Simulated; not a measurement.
# Cd2In4Te8, r2SCAN: a self-consistent calculation at fixed positions

Program: an electronic-structure code (development build), plane waves with its own PAW datasets. The cell is a slab in vacuum. It was generated, and needn't be a real material.

## Input

Lengths are in Å, energies in eV and positions fractional. Keys for the starting density, mixing and convergence are left out.

```yaml
crystal:
  lattice:
    - [7.704193, 0.0, 0.0]
    - [3.098095, 6.020599, 0.0]
    - [0.0, 0.0, 21.740159]
  atoms:
    - { symbol: Cd, position: [0.180934, 0.900022, 0.122672] }
    - { symbol: Cd, position: [0.539543, 0.707728, 0.363816] }
    - { symbol: In, position: [0.337796, 0.33706, 0.241534] }
    - { symbol: In, position: [0.70986, 0.174555, 0.488688] }
    - { symbol: In, position: [0.686902, 0.638434, 0.172295] }
    - { symbol: In, position: [0.111203, 0.4169, 0.413561] }
    - { symbol: Te, position: [0.006983, 0.196627, 0.208665] }
    - { symbol: Te, position: [0.414771, 0.993964, 0.45045] }
    - { symbol: Te, position: [0.450336, 0.486717, 0.14437] }
    - { symbol: Te, position: [0.83795, 0.323368, 0.377218] }
    - { symbol: Te, position: [0.857866, 0.802399, 0.078905] }
    - { symbol: Te, position: [0.218391, 0.61833, 0.339399] }
    - { symbol: Te, position: [0.264276, 0.090671, 0.014909] }
    - { symbol: Te, position: [0.659511, 0.948864, 0.255068] }
kpoints:
  mp_grid: { grid: [3, 3, 1], shift: [0.5, 0.0, 0.0] }
magnetization:
  spin_polarized: false
scf:
  occupations: { method: gaussian, width: 0.0634 }
  lower_state_search: "off"
hamiltonian:
  pseudopotentials: { kind: paw }
  xc: r2scan
basis:
  ecutwfc: 500
```

## Result

- Free energy: -94941.1769 eV per cell, -6781.5126 eV per atom (its zero depends on the PAW datasets)
- Energy extrapolated to zero smearing: -94941.1679 eV per cell
- Valence electrons: 220
- k-points at the start of the run: 5
- Spin: not polarised

Electrons near each atom are the smooth valence density's integral over a sphere (radii in Å: Cd 1.40, In 1.40, Te 1.40). The spheres may overlap, only waves up to 11 Å⁻¹ are summed, and the values aren't ionic charges.

| Atom | Electrons |
|---|---|
| Cd 1 | 18.80 |
| Cd 2 | 18.84 |
| In 3 | 11.48 |
| In 4 | 11.28 |
| In 5 | 11.50 |
| In 6 | 11.57 |
| Te 7 | 14.11 |
| Te 8 | 14.19 |
| Te 9 | 14.28 |
| Te 10 | 14.24 |
| Te 11 | 13.96 |
| Te 12 | 14.27 |
| Te 13 | 13.89 |
| Te 14 | 14.17 |

Long-wave Fourier components of the smooth valence density, as its integral over the cell times exp(-iG·r), in electrons:

| h k l | d, Å | Re | Im |
|---|---|---|---|
| 0 0 1 | 21.740 | -7.55 | -142 |
| 0 0 2 | 10.870 | -5.91 | 1.87 |
| 0 0 3 | 7.247 | -12.1 | -48.3 |
| 1 0 0 | 6.850 | -15.8 | -12.7 |
| 1 0 1 | 6.534 | 11.9 | -6.94 |
| 1 0 -1 | 6.534 | 22.2 | -26.9 |
| 1 1 0 | 6.119 | -3.90 | -23.3 |
| 0 1 0 | 6.021 | 10.2 | 4.60 |
| 1 1 1 | 5.890 | -7.05 | -2.10 |
| 1 1 -1 | 5.890 | 18.3 | 3.80 |
| 0 1 1 | 5.802 | 27.5 | 25.7 |
| 0 1 -1 | 5.802 | 6.49 | 8.68 |
| 1 0 2 | 5.795 | 0.70 | -19.6 |
| 1 0 -2 | 5.795 | 5.78 | 4.93 |

This state isn't known to be the ground state.
